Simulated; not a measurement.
# B4Fe2Sr4, PBE: a self-consistent calculation at fixed positions

Program: an electronic-structure code (development build), plane waves with its own PAW datasets. The cell is a known structure type with other elements put in, then strained and with its atoms displaced. It was generated, and needn't be a real material.

## Input

Lengths are in Å, energies in eV and positions fractional. Keys for the starting density, mixing and convergence are left out.

```yaml
crystal:
  lattice:
    - [6.630259, 0.011603, 0.043705]
    - [0.011603, 6.625461, 0.007397]
    - [0.024287, 0.00411, 3.744532]
  atoms:
    - { symbol: B, position: [0.416579, 0.886682, 0.00272] }
    - { symbol: B, position: [0.106387, 0.422744, 0.983033] }
    - { symbol: B, position: [0.623826, 0.106814, 0.998621] }
    - { symbol: B, position: [0.902691, 0.612513, 0.046126] }
    - { symbol: Fe, position: [0.986379, 0.988052, 0.963074] }
    - { symbol: Fe, position: [0.518208, 0.49493, 0.026204] }
    - { symbol: Sr, position: [0.170099, 0.6812, 0.483733] }
    - { symbol: Sr, position: [0.311796, 0.183077, 0.499017] }
    - { symbol: Sr, position: [0.78646, 0.328823, 0.561278] }
    - { symbol: Sr, position: [0.695734, 0.817216, 0.472673] }
kpoints:
  mp_grid: { grid: [3, 3, 5], shift: [0.5, 0.0, 0.5] }
magnetization:
  spin_polarized: false
scf:
  occupations: { method: fermi_dirac }
  lower_state_search: "off"
hamiltonian:
  pseudopotentials: { kind: paw }
  xc: pbe
basis:
  ecutwfc: 420
```

## Result

- Free energy: -23750.9273 eV per cell, -2375.0927 eV per atom (its zero depends on the PAW datasets)
- Energy extrapolated to zero smearing: -23750.7017 eV per cell
- Valence electrons: 84
- k-points at the start of the run: 23
- Spin: not polarised

Electrons near each atom are the smooth valence density's integral over a sphere (radii in Å: B 1.15, Fe 1.40, Sr 1.40). The spheres may overlap, only waves up to 11 Å⁻¹ are summed, and the values aren't ionic charges.

| Atom | Electrons |
|---|---|
| B 1 | 2.51 |
| B 2 | 2.62 |
| B 3 | 2.61 |
| B 4 | 2.72 |
| Fe 5 | 15.37 |
| Fe 6 | 15.40 |
| Sr 7 | 8.38 |
| Sr 8 | 8.26 |
| Sr 9 | 8.39 |
| Sr 10 | 8.39 |

Long-wave Fourier components of the smooth valence density, as its integral over the cell times exp(-iG·r), in electrons:

| h k l | d, Å | Re | Im |
|---|---|---|---|
| 1 0 0 | 6.630 | 0.08 | 4.35 |
| 0 1 0 | 6.625 | -0.96 | 1.45 |
| 1 1 0 | 4.695 | 17.4 | 3.16 |
| 1 -1 0 | 4.678 | 17.7 | -3.87 |
| 0 0 1 | 3.744 | 9.63 | 1.04 |
| 2 0 0 | 3.315 | 10.0 | -2.68 |
| 0 2 0 | 3.313 | 12.5 | 2.75 |
| 1 0 1 | 3.279 | -1.23 | 7.40 |
| 0 1 1 | 3.263 | 3.01 | 4.25 |
| 0 1 -1 | 3.257 | -3.19 | -3.43 |
| 1 0 -1 | 3.242 | 1.13 | -2.54 |
| 2 1 0 | 2.969 | 7.83 | 7.52 |
| 1 2 0 | 2.967 | -9.95 | 2.02 |
| 2 -1 0 | 2.960 | -7.49 | 3.13 |

This state isn't known to be the ground state.
